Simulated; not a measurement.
# CuBr2Ca2I2, r2SCAN: a self-consistent calculation at fixed positions

Program: an electronic-structure code (development build), plane waves with its own PAW datasets. The cell is a known structure type with other elements put in, then strained and with its atoms displaced. It was generated, and needn't be a real material.

## Input

Lengths are in Å, energies in eV and positions fractional. Keys for the starting density, mixing and convergence are left out.

```yaml
crystal:
  lattice:
    - [-0.013332, 4.419523, -0.061333]
    - [4.276863, -0.013332, -0.038107]
    - [2.216653, 2.339721, -9.823424]
  atoms:
    - { symbol: Cu, position: [0.978584, 0.993003, 0.020536] }
    - { symbol: Br, position: [0.543562, 0.968443, 0.997703] }
    - { symbol: Br, position: [0.064587, 0.514464, 0.993458] }
    - { symbol: Ca, position: [0.415504, 0.45056, 0.158344] }
    - { symbol: Ca, position: [0.553632, 0.552183, 0.811532] }
    - { symbol: I, position: [0.209282, 0.121928, 0.681536] }
    - { symbol: I, position: [0.764332, 0.882509, 0.350045] }
kpoints:
  mp_grid: { grid: [4, 4, 2], shift: [0.5, 0.0, 0.0] }
magnetization:
  spin_polarized: false
scf:
  occupations: { method: fermi_dirac, width: 0.0238 }
  lower_state_search: "off"
hamiltonian:
  pseudopotentials: { kind: paw }
  xc: r2scan
basis:
  ecutwfc: 500
```

## Result

- Free energy: -30919.5949 eV per cell, -4417.0850 eV per atom (its zero depends on the PAW datasets)
- Energy extrapolated to zero smearing: -30919.5926 eV per cell
- Valence electrons: 87
- k-points at the start of the run: 16
- Spin: not polarised

Electrons near each atom are the smooth valence density's integral over a sphere (radii in Å: Cu 1.40, Br 1.40, Ca 1.40, I 1.40). The spheres may overlap, only waves up to 11 Å⁻¹ are summed, and the values aren't ionic charges.

| Atom | Electrons |
|---|---|
| Cu 1 | 19.65 |
| Br 2 | 6.91 |
| Br 3 | 6.79 |
| Ca 4 | 8.71 |
| Ca 5 | 8.61 |
| I 6 | 15.16 |
| I 7 | 15.10 |

Long-wave Fourier components of the smooth valence density, as its integral over the cell times exp(-iG·r), in electrons:

| h k l | d, Å | Re | Im |
|---|---|---|---|
| 0 0 1 | 9.770 | 23.4 | 0.36 |
| 0 0 2 | 4.885 | 4.91 | -2.68 |
| 1 0 1 | 4.335 | 25.1 | -2.89 |
| 1 0 0 | 4.284 | 7.62 | 0.70 |
| 0 1 1 | 4.193 | 11.8 | -1.74 |
| 0 1 0 | 4.162 | 21.6 | 1.82 |
| 1 0 2 | 3.705 | -4.61 | 0.99 |
| 1 0 -1 | 3.610 | -7.52 | -0.42 |
| 0 1 2 | 3.604 | -3.12 | 2.89 |
| 0 1 -1 | 3.546 | -8.95 | 2.20 |
| 0 0 3 | 3.257 | 29.9 | -14.9 |
| 1 -1 0 | 3.083 | 37.1 | 6.51 |
| 1 1 1 | 3.063 | 40.3 | 3.62 |
| 1 0 3 | 2.969 | 27.4 | -0.57 |

This state isn't known to be the ground state.
